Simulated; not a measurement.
# Au2I6Cs2, HSE06: a self-consistent calculation at fixed positions

Program: an electronic-structure code (development build), plane waves with its own PAW datasets. The cell matches entry 2006239 of the Crystallography Open Database, at 0.985 times its volume per atom.

## Input

Lengths are in Å, energies in eV and positions fractional. Keys for the starting density, mixing and convergence are left out.

```yaml
crystal:
  lattice:
    - [0.0, 8.24145, 0.0]
    - [8.24145, 0.0, 0.0]
    - [4.120725, 4.120725, -6.014946]
  atoms:
    - { symbol: Au, position: [0.0, 0.0, 0.0] }
    - { symbol: Au, position: [0.5, 0.5, 0.0] }
    - { symbol: I, position: [0.2258, 0.2258, 0.0] }
    - { symbol: I, position: [0.2258, 0.7742, 0.0] }
    - { symbol: I, position: [0.7742, 0.7742, 0.0] }
    - { symbol: I, position: [0.7742, 0.2258, 0.0] }
    - { symbol: I, position: [0.7139, 0.7139, 0.5722] }
    - { symbol: I, position: [0.2861, 0.2861, 0.4278] }
    - { symbol: Cs, position: [0.75, 0.25, 0.5] }
    - { symbol: Cs, position: [0.25, 0.75, 0.5] }
kpoints:
  mp_grid: { grid: [2, 2, 2], shift: [0, 0, 0] }
magnetization:
  spin_polarized: false
scf:
  occupations: { method: fermi_dirac }
hamiltonian:
  pseudopotentials: { kind: paw }
  xc: hse06
basis:
  ecutwfc: 420
```

## Result

The hybrid ran on the mesh above. Its free energy and density were then corrected to a 3×3×3 mesh, by adding the change that a PBE run showed between the two meshes.

- Free energy: -82768.9136 eV per cell, -8276.8914 eV per atom (its zero depends on the PAW datasets)
- Valence electrons: 158
- k-points at the start of the run: 4
- Spin: not polarised

Electrons near each atom are the smooth valence density's integral over a sphere (radii in Å: Au 1.40, I 1.40, Cs 1.40). The spheres may overlap, only waves up to 11 Å⁻¹ are summed, and the values aren't ionic charges.

| Atom | Electrons |
|---|---|
| Au 1 | 17.92 |
| Au 2 | 17.87 |
| I 3 | 15.11 |
| I 4 | 15.11 |
| I 5 | 15.11 |
| I 6 | 15.11 |
| I 7 | 15.15 |
| I 8 | 15.15 |
| Cs 9 | 6.68 |
| Cs 10 | 6.68 |

Long-wave Fourier components of the smooth valence density, as its integral over the cell times exp(-iG·r), in electrons:

| h k l | d, Å | Re | Im |
|---|---|---|---|
| 0 1 0 | 6.799 | 2.30 | 0.00 |
| 0 1 1 | 6.799 | 2.30 | 0.00 |
| 1 0 0 | 6.799 | 2.30 | 0.00 |
| 1 0 1 | 6.799 | 2.30 | 0.00 |
| 0 0 1 | 6.015 | 52.5 | 0.00 |
| 1 1 1 | 5.828 | 50.6 | 0.00 |
| 1 -1 0 | 5.828 | 50.6 | 0.00 |
| 1 1 0 | 4.185 | 17.0 | 0.00 |
| 1 1 2 | 4.185 | 17.0 | 0.00 |
| 1 -1 1 | 4.185 | 17.0 | 0.00 |
| 1 -1 -1 | 4.185 | 17.0 | 0.00 |
| 0 2 1 | 4.121 | 15.5 | 0.00 |
| 2 0 1 | 4.121 | 15.5 | 0.00 |
| 0 1 2 | 3.606 | 21.7 | 0.00 |

This state isn't known to be the ground state.
